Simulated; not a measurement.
# Cs2Ti2P2Se6, r2SCAN: a self-consistent calculation at fixed positions

Program: an electronic-structure code (development build), plane waves with its own PAW datasets. The cell is a known structure type with other elements put in, at an estimated volume. It was generated, and needn't be a real material.

## Input

Lengths are in Å, energies in eV and positions fractional. Keys for the starting density, mixing and convergence are left out.

```yaml
crystal:
  lattice:
    - [4.131785, 0.0, 0.0]
    - [2.065892, -7.81326, 0.0]
    - [0.0, 0.0, -10.912197]
  atoms:
    - { symbol: Cs, position: [0.74062, 0.51876, 0.75] }
    - { symbol: Cs, position: [0.25938, 0.48124, 0.25] }
    - { symbol: Ti, position: [0.0, 0.0, 0.0] }
    - { symbol: Ti, position: [0.0, 0.0, 0.5] }
    - { symbol: P, position: [0.4595, 0.081, 0.75] }
    - { symbol: P, position: [0.5405, 0.919, 0.25] }
    - { symbol: Se, position: [0.38022, 0.23956, 0.93982] }
    - { symbol: Se, position: [0.61978, 0.76044, 0.43982] }
    - { symbol: Se, position: [0.61978, 0.76044, 0.06018] }
    - { symbol: Se, position: [0.38022, 0.23956, 0.56018] }
    - { symbol: Se, position: [0.05448, 0.89104, 0.75] }
    - { symbol: Se, position: [0.94552, 0.10896, 0.25] }
kpoints:
  mp_grid: { grid: [5, 3, 2], shift: [0.5, 0.0, 0.5] }
magnetization:
  spin_polarized: false
scf:
  occupations: { method: fermi_dirac, width: 0.0292 }
  lower_state_search: "off"
hamiltonian:
  pseudopotentials: { kind: paw }
  xc: r2scan
basis:
  ecutwfc: 500
```

## Result

- Free energy: -50773.6503 eV per cell, -4231.1375 eV per atom (its zero depends on the PAW datasets)
- Energy extrapolated to zero smearing: -50773.6252 eV per cell
- Valence electrons: 148
- k-points at the start of the run: 8
- Spin: not polarised

Electrons near each atom are the smooth valence density's integral over a sphere (radii in Å: Cs 1.40, Ti 1.40, P 1.39, Se 1.40). The spheres may overlap, only waves up to 11 Å⁻¹ are summed, and the values aren't ionic charges.

| Atom | Electrons |
|---|---|
| Cs 1 | 6.68 |
| Cs 2 | 6.68 |
| Ti 3 | 10.43 |
| Ti 4 | 10.43 |
| P 5 | 4.34 |
| P 6 | 4.34 |
| Se 7 | 15.03 |
| Se 8 | 15.03 |
| Se 9 | 15.03 |
| Se 10 | 15.03 |
| Se 11 | 15.00 |
| Se 12 | 15.00 |

Long-wave Fourier components of the smooth valence density, as its integral over the cell times exp(-iG·r), in electrons:

| h k l | d, Å | Re | Im |
|---|---|---|---|
| 0 1 0 | 7.813 | 41.7 | 0.00 |
| 0 1 1 | 6.353 | 5.28 | 0.00 |
| 0 1 -1 | 6.353 | -5.28 | 0.00 |
| 0 0 2 | 5.456 | 13.5 | 0.00 |
| 0 1 2 | 4.473 | 5.44 | 0.00 |
| 0 1 -2 | 4.473 | 5.44 | 0.00 |
| 1 0 0 | 3.994 | -1.64 | 0.00 |
| 1 1 0 | 3.994 | -1.64 | 0.00 |
| 0 2 0 | 3.907 | -16.3 | 0.00 |
| 1 0 1 | 3.751 | 13.4 | 0.00 |
| 1 0 -1 | 3.751 | -13.4 | 0.00 |
| 1 1 1 | 3.751 | -13.4 | 0.00 |
| 1 1 -1 | 3.751 | 13.4 | 0.00 |
| 0 2 1 | 3.678 | -15.7 | 0.00 |

This state isn't known to be the ground state.
